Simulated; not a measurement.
# AgBi2Ti, PBEsol +U with spin-orbit coupling: a self-consistent calculation at fixed positions

Program: an electronic-structure code (development build), plane waves with its own PAW datasets. The cell is a known structure type with other elements put in, then strained and with its atoms displaced. It was generated, and needn't be a real material.

## Input

Lengths are in Å, energies in eV and positions fractional. Keys for the starting density, mixing and convergence are left out.

```yaml
crystal:
  lattice:
    - [4.623057, -0.029799, -0.141269]
    - [-0.029799, 4.326187, 0.013808]
    - [-0.138205, 0.013509, 4.260677]
  atoms:
    - { symbol: Ag, position: [0.99254, 0.991996, 0.999588] }
    - { symbol: Bi, position: [0.041997, 0.540134, 0.504664] }
    - { symbol: Bi, position: [0.581852, 0.995148, 0.536703] }
    - { symbol: Ti, position: [0.426457, 0.479944, 0.016149], spin: 1, spin_axis: [0.78169, -0.00067, -0.62367] }
kpoints:
  mp_grid: { grid: [4, 4, 4], shift: [0.5, 0.5, 0.5] }
magnetization:
  noncollinear: true
  spin_orbit: true
scf:
  occupations: { method: cold, width: 0.0366 }
hamiltonian:
  pseudopotentials: { kind: paw_fr }
  xc: pbesol
  hubbard:
    projectors: all-electron-ortho-atomic
    sites: [{ species: Ti, l: d, u_eff: 3.21 }]
basis:
  ecutwfc: 420
```

## Result

- Free energy: -34560.3125 eV per cell, -8640.0781 eV per atom (its zero depends on the PAW datasets)
- Energy extrapolated to zero smearing: -34560.3124 eV per cell
- Valence electrons: 61
- k-points at the start of the run: 64
- Spin: spinor wavefunctions
- Total spin moment of the cell: about (2.0, 0.2, 0.1) μB

Electrons near each atom are the smooth valence density's integral over a sphere (radii in Å: Ag 1.40, Bi 1.40, Ti 1.40). The spheres may overlap, only waves up to 11 Å⁻¹ are summed, and the values aren't ionic charges. The spin moments are the program's own, under a smooth weight round each atom that overlaps its neighbours', so an atom can show some of a neighbour's spin and they needn't add up to the total.

| Atom | Electrons | Spin moment (x, y, z), μB |
|---|---|---|
| Ag 1 | 18.22 | 0.02, 0.00, 0.00 |
| Bi 2 | 13.12 | 0.02, 0.00, 0.00 |
| Bi 3 | 13.10 | 0.01, 0.00, 0.00 |
| Ti 4 | 10.76 | 1.41, 0.13, 0.06 |

Eigenvalues of the Hubbard occupation matrices (spin and orbital together):

- Ti 4 3d: 0.07 0.08 0.09 0.11 0.12 0.15 0.21 0.28 0.87 0.93

Long-wave Fourier components of the smooth valence density, as its integral over the cell times exp(-iG·r), in electrons:

| h k l | d, Å | Re | Im |
|---|---|---|---|
| 1 0 0 | 4.616 | 8.40 | -0.96 |
| 0 1 0 | 4.326 | 6.66 | 2.61 |
| 0 0 1 | 4.254 | 3.37 | 1.87 |
| 1 0 -1 | 3.231 | 6.70 | -3.97 |
| 1 -1 0 | 3.177 | 4.66 | 6.99 |
| 1 1 0 | 3.136 | 4.60 | 13.5 |
| 0 1 1 | 3.042 | 5.25 | -0.15 |
| 1 0 1 | 3.035 | 4.13 | -5.12 |
| 0 1 -1 | 3.025 | 5.66 | -4.86 |
| 1 -1 -1 | 2.606 | 30.1 | 0.74 |
| 1 1 -1 | 2.572 | 28.1 | 0.44 |
| 1 -1 1 | 2.490 | 27.5 | -3.15 |
| 1 1 1 | 2.479 | 26.1 | -3.29 |
| 2 0 0 | 2.308 | 21.1 | -2.05 |

This state isn't known to be the ground state.
